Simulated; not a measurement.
# Ho2Co4, a composed functional: a self-consistent calculation at fixed positions

Program: an electronic-structure code (development build), plane waves with its own PAW datasets. The cell is a known structure type with other elements put in, at an estimated volume. It was generated, and needn't be a real material.

## Input

Lengths are in Å, energies in eV and positions fractional. Keys for the starting density, mixing and convergence are left out.

```yaml
crystal:
  lattice:
    - [0.0, 3.684132, 3.684132]
    - [3.684132, 0.0, 3.684132]
    - [3.684132, 3.684132, 0.0]
  atoms:
    - { symbol: Ho, position: [0.0, 0.0, 0.0] }
    - { symbol: Ho, position: [0.25, 0.25, 0.25] }
    - { symbol: Co, position: [0.625, 0.625, 0.625] }
    - { symbol: Co, position: [0.125, 0.625, 0.625] }
    - { symbol: Co, position: [0.625, 0.625, 0.125] }
    - { symbol: Co, position: [0.625, 0.125, 0.625] }
kpoints:
  mp_grid: { grid: [3, 3, 3], shift: [0, 0, 0] }
magnetization:
  spin_polarized: false
scf:
  occupations: { method: fermi_dirac, width: 0.02 }
hamiltonian:
  pseudopotentials: { kind: paw }
  xc: { preset: r2scan0, exx: 0.208 }
basis:
  ecutwfc: 500
```

## Result

The hybrid ran on the mesh above. Its free energy and density were then corrected to a 4×4×4 mesh, by adding the change that an r2SCAN run showed between the two meshes.

- Free energy: -43158.4893 eV per cell, -7193.0816 eV per atom (its zero depends on the PAW datasets)
- Valence electrons: 110
- Spin: not polarised

Electrons near each atom are the smooth valence density's integral over a sphere (radii in Å: Ho 1.40, Co 1.39). The spheres may overlap, only waves up to 11 Å⁻¹ are summed, and the values aren't ionic charges.

| Atom | Electrons |
|---|---|
| Ho 1 | 18.86 |
| Ho 2 | 18.86 |
| Co 3 | 16.62 |
| Co 4 | 16.62 |
| Co 5 | 16.62 |
| Co 6 | 16.62 |

Long-wave Fourier components of the smooth valence density, as its integral over the cell times exp(-iG·r), in electrons:

| h k l | d, Å | Re | Im |
|---|---|---|---|
| 0 1 0 | 4.254 | -4.31 | 4.31 |
| 1 0 0 | 4.254 | -4.30 | 4.30 |
| 1 1 1 | 4.254 | -4.30 | -4.30 |
| 0 0 1 | 4.254 | -4.31 | 4.31 |
| 0 1 1 | 3.684 | 0.00 | -0.04 |
| 1 -1 0 | 2.605 | 24.1 | 0.00 |
| 1 2 1 | 2.605 | 24.1 | 0.00 |
| 2 1 1 | 2.605 | 24.0 | 0.00 |
| 0 1 -1 | 2.605 | 23.9 | 0.00 |
| 1 0 -1 | 2.605 | 24.1 | 0.00 |
| 1 1 2 | 2.605 | 24.1 | 0.00 |
| 1 2 0 | 2.222 | 25.2 | 25.2 |
| 1 -1 1 | 2.222 | 25.2 | -25.2 |
| 1 -1 -1 | 2.222 | 25.3 | 25.3 |

This state isn't known to be the ground state.
